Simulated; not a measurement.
# PrPt5, a composed functional: a self-consistent calculation at fixed positions

Program: an electronic-structure code (development build), plane waves with its own PAW datasets. The cell is strained, with displaced atoms. It was generated, and needn't be a real material.

## Input

Lengths are in Å, energies in eV and positions fractional. Keys for the starting density, mixing and convergence are left out.

```yaml
crystal:
  lattice:
    - [2.643178, 4.588781, 0.011524]
    - [-2.664059, 4.600836, -0.01783]
    - [0.024068, -0.002985, 4.345733]
  atoms:
    - { symbol: Pr, position: [0.000473, 0.014395, 0.022159] }
    - { symbol: Pt, position: [0.49011, 0.493456, 0.510019] }
    - { symbol: Pt, position: [0.467828, 0.027064, 0.528287] }
    - { symbol: Pt, position: [0.035348, 0.466947, 0.485742] }
    - { symbol: Pt, position: [0.330978, 0.320041, 0.002639] }
    - { symbol: Pt, position: [0.661967, 0.660661, 0.998258] }
kpoints:
  mp_grid: { grid: [4, 4, 4], shift: [0.5, 0.5, 0.5] }
magnetization:
  spin_polarized: false
scf:
  occupations: { method: fermi_dirac }
  lower_state_search: "off"
hamiltonian:
  pseudopotentials: { kind: paw }
  xc: { exchange: { pbe: 0.67, rpw86: 0.33 }, correlation: pbe }
basis:
  ecutwfc: 420
```

## Result

- Free energy: -69699.7857 eV per cell, -11616.6310 eV per atom (its zero depends on the PAW datasets)
- Energy extrapolated to zero smearing: -69699.5147 eV per cell
- Valence electrons: 103
- k-points at the start of the run: 32
- Spin: not polarised

Electrons near each atom are the smooth valence density's integral over a sphere (radii in Å: Pr 1.40, Pt 1.40). The spheres may overlap, only waves up to 11 Å⁻¹ are summed, and the values aren't ionic charges.

| Atom | Electrons |
|---|---|
| Pr 1 | 10.41 |
| Pt 2 | 17.27 |
| Pt 3 | 17.43 |
| Pt 4 | 17.43 |
| Pt 5 | 17.39 |
| Pt 6 | 17.11 |

Long-wave Fourier components of the smooth valence density, as its integral over the cell times exp(-iG·r), in electrons:

| h k l | d, Å | Re | Im |
|---|---|---|---|
| 0 1 0 | 4.605 | -19.3 | -7.58 |
| 1 1 0 | 4.595 | -20.4 | -0.85 |
| 1 0 0 | 4.587 | -20.2 | -7.24 |
| 0 0 1 | 4.346 | -5.28 | 0.84 |
| 0 1 -1 | 3.177 | 6.61 | 2.05 |
| 1 0 1 | 3.169 | 5.60 | 0.69 |
| 1 1 -1 | 3.159 | 5.27 | -1.47 |
| 1 1 1 | 3.155 | 5.63 | -3.57 |
| 0 1 1 | 3.144 | 6.13 | 4.92 |
| 1 0 -1 | 3.141 | 5.63 | 9.60 |
| 1 2 0 | 2.658 | 13.7 | 3.67 |
| 1 -1 0 | 2.654 | 15.4 | 0.37 |
| 2 1 0 | 2.648 | 13.9 | 4.43 |
| 0 2 0 | 2.302 | 17.5 | -0.49 |

This state isn't known to be the ground state.
